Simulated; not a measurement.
# Eu2In4As4, PBE: a self-consistent calculation at fixed positions

Program: an electronic-structure code (development build), plane waves with its own PAW datasets. The cell matches entry 4306483 of the Crystallography Open Database, at 1.038 times its volume per atom.

## Input

Lengths are in Å, energies in eV and positions fractional. Keys for the starting density, mixing and convergence are left out.

```yaml
crystal:
  lattice:
    - [4.258625, 0.0, 0.0]
    - [-2.129313, 3.688079, 0.0]
    - [0.0, 0.0, 18.109914]
  atoms:
    - { symbol: Eu, position: [0.0, 0.0, 0.5] }
    - { symbol: Eu, position: [0.0, 0.0, 0.0] }
    - { symbol: In, position: [0.6667, 0.3333, 0.32729] }
    - { symbol: In, position: [0.3334, 0.6667, 0.82729] }
    - { symbol: In, position: [0.6667, 0.3333, 0.17271] }
    - { symbol: In, position: [0.3333, 0.6666, 0.67271] }
    - { symbol: As, position: [0.3333, 0.6667, 0.39253] }
    - { symbol: As, position: [0.6666, 0.3333, 0.89253] }
    - { symbol: As, position: [0.3333, 0.6667, 0.10747] }
    - { symbol: As, position: [0.6667, 0.3334, 0.60747] }
kpoints:
  mp_grid: { grid: [5, 5, 1], shift: [0.0, 0.0, 0.0] }
magnetization:
  spin_polarized: false
scf:
  occupations: { method: fermi_dirac }
  lower_state_search: "off"
hamiltonian:
  pseudopotentials: { kind: paw }
  xc: pbe
basis:
  ecutwfc: 420
```

## Result

- Free energy: -59341.3442 eV per cell, -5934.1344 eV per atom (its zero depends on the PAW datasets)
- Energy extrapolated to zero smearing: -59340.4342 eV per cell
- Valence electrons: 146
- k-points at the start of the run: 9
- Spin: not polarised

Electrons near each atom are the smooth valence density's integral over a sphere (radii in Å: Eu 1.40, In 1.40, As 1.40). The spheres may overlap, only waves up to 11 Å⁻¹ are summed, and the values aren't ionic charges.

| Atom | Electrons |
|---|---|
| Eu 1 | 14.73 |
| Eu 2 | 14.73 |
| In 3 | 11.46 |
| In 4 | 11.46 |
| In 5 | 11.46 |
| In 6 | 11.46 |
| As 7 | 14.12 |
| As 8 | 14.12 |
| As 9 | 14.12 |
| As 10 | 14.12 |

Long-wave Fourier components of the smooth valence density, as its integral over the cell times exp(-iG·r), in electrons:

| h k l | d, Å | Re | Im |
|---|---|---|---|
| 0 0 2 | 9.055 | 16.6 | 0.00 |
| 0 0 4 | 4.527 | -33.7 | 0.00 |
| 1 0 0 | 3.688 | -18.0 | 0.00 |
| 0 1 0 | 3.688 | -18.0 | 0.00 |
| 1 -1 0 | 3.688 | -18.0 | 0.00 |
| 1 0 1 | 3.614 | 2.27 | -0.01 |
| 1 0 -1 | 3.614 | -2.28 | 0.01 |
| 0 1 1 | 3.614 | -2.27 | -0.01 |
| 0 1 -1 | 3.614 | 2.28 | 0.01 |
| 1 -1 1 | 3.614 | -2.27 | 0.02 |
| 1 -1 -1 | 3.614 | 2.27 | -0.02 |
| 1 0 2 | 3.416 | 26.1 | -0.01 |
| 1 0 -2 | 3.416 | 26.1 | 0.01 |
| 0 1 2 | 3.416 | 26.1 | 0.01 |

This state isn't known to be the ground state.
